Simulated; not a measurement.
# Er2BaNiO5, r2SCAN: a self-consistent calculation at fixed positions

Program: an electronic-structure code (development build), plane waves with its own PAW datasets. The cell is a slab in vacuum. It was generated, and needn't be a real material.

## Input

Lengths are in Å, energies in eV and positions fractional. Keys for the starting density, mixing and convergence are left out.

```yaml
crystal:
  lattice:
    - [6.63138, 0.0, 0.0]
    - [2.654815, 5.212134, 0.0]
    - [0.0, 0.0, 15.476826]
  atoms:
    - { symbol: Er, position: [0.763913, 0.102432, 0.168041] }
    - { symbol: Er, position: [0.47844, 0.749209, 0.082932] }
    - { symbol: Ba, position: [0.116668, 0.450931, 0.134169] }
    - { symbol: Ni, position: [0.026972, 0.984451, 0.025507] }
    - { symbol: O, position: [0.757093, 0.357177, 0.049687] }
    - { symbol: O, position: [0.7496, 0.897115, 0.059343] }
    - { symbol: O, position: [0.507027, 0.517738, 0.222967] }
    - { symbol: O, position: [0.492231, 0.014129, 0.211781] }
    - { symbol: O, position: [0.127991, 0.94305, 0.137626] }
kpoints:
  mp_grid: { grid: [3, 4, 1], shift: [0.5, 0.5, 0.0] }
magnetization:
  spin_polarized: false
scf:
  occupations: { method: fermi_dirac }
  lower_state_search: standard
hamiltonian:
  pseudopotentials: { kind: paw }
  xc: r2scan
total_charge: -2
basis:
  ecutwfc: 500
```

## Result

- Free energy: -38845.9327 eV per cell, -4316.2147 eV per atom (its zero depends on the PAW datasets)
- Energy extrapolated to zero smearing: -38845.5367 eV per cell
- Valence electrons: 104
- k-points at the start of the run: 6
- Spin: not polarised

Electrons near each atom are the smooth valence density's integral over a sphere (radii in Å: Er 1.40, Ba 1.40, Ni 1.38, O 0.95). The spheres may overlap, only waves up to 11 Å⁻¹ are summed, and the values aren't ionic charges.

| Atom | Electrons |
|---|---|
| Er 1 | 20.27 |
| Er 2 | 20.00 |
| Ba 3 | 7.35 |
| Ni 4 | 17.74 |
| O 5 | 5.62 |
| O 6 | 5.66 |
| O 7 | 5.48 |
| O 8 | 5.54 |
| O 9 | 5.72 |

Long-wave Fourier components of the smooth valence density, as its integral over the cell times exp(-iG·r), in electrons:

| h k l | d, Å | Re | Im |
|---|---|---|---|
| 0 0 1 | 15.477 | 70.9 | -59.8 |
| 0 0 2 | 7.738 | 12.4 | -66.3 |
| 1 0 0 | 5.909 | -3.47 | 16.2 |
| 1 0 1 | 5.520 | 16.3 | 19.4 |
| 1 0 -1 | 5.520 | -7.39 | -0.68 |
| 1 1 0 | 5.272 | 31.1 | -5.46 |
| 0 1 0 | 5.212 | 30.8 | 8.18 |
| 0 0 3 | 5.159 | -14.5 | -32.4 |
| 1 1 1 | 4.991 | 26.5 | -23.5 |
| 1 1 -1 | 4.991 | 21.4 | 4.64 |
| 0 1 1 | 4.939 | 23.3 | -4.18 |
| 0 1 -1 | 4.939 | 23.5 | 26.2 |
| 1 0 2 | 4.696 | 26.1 | 1.73 |
| 1 0 -2 | 4.696 | 3.17 | -8.19 |

This state isn't known to be the ground state.
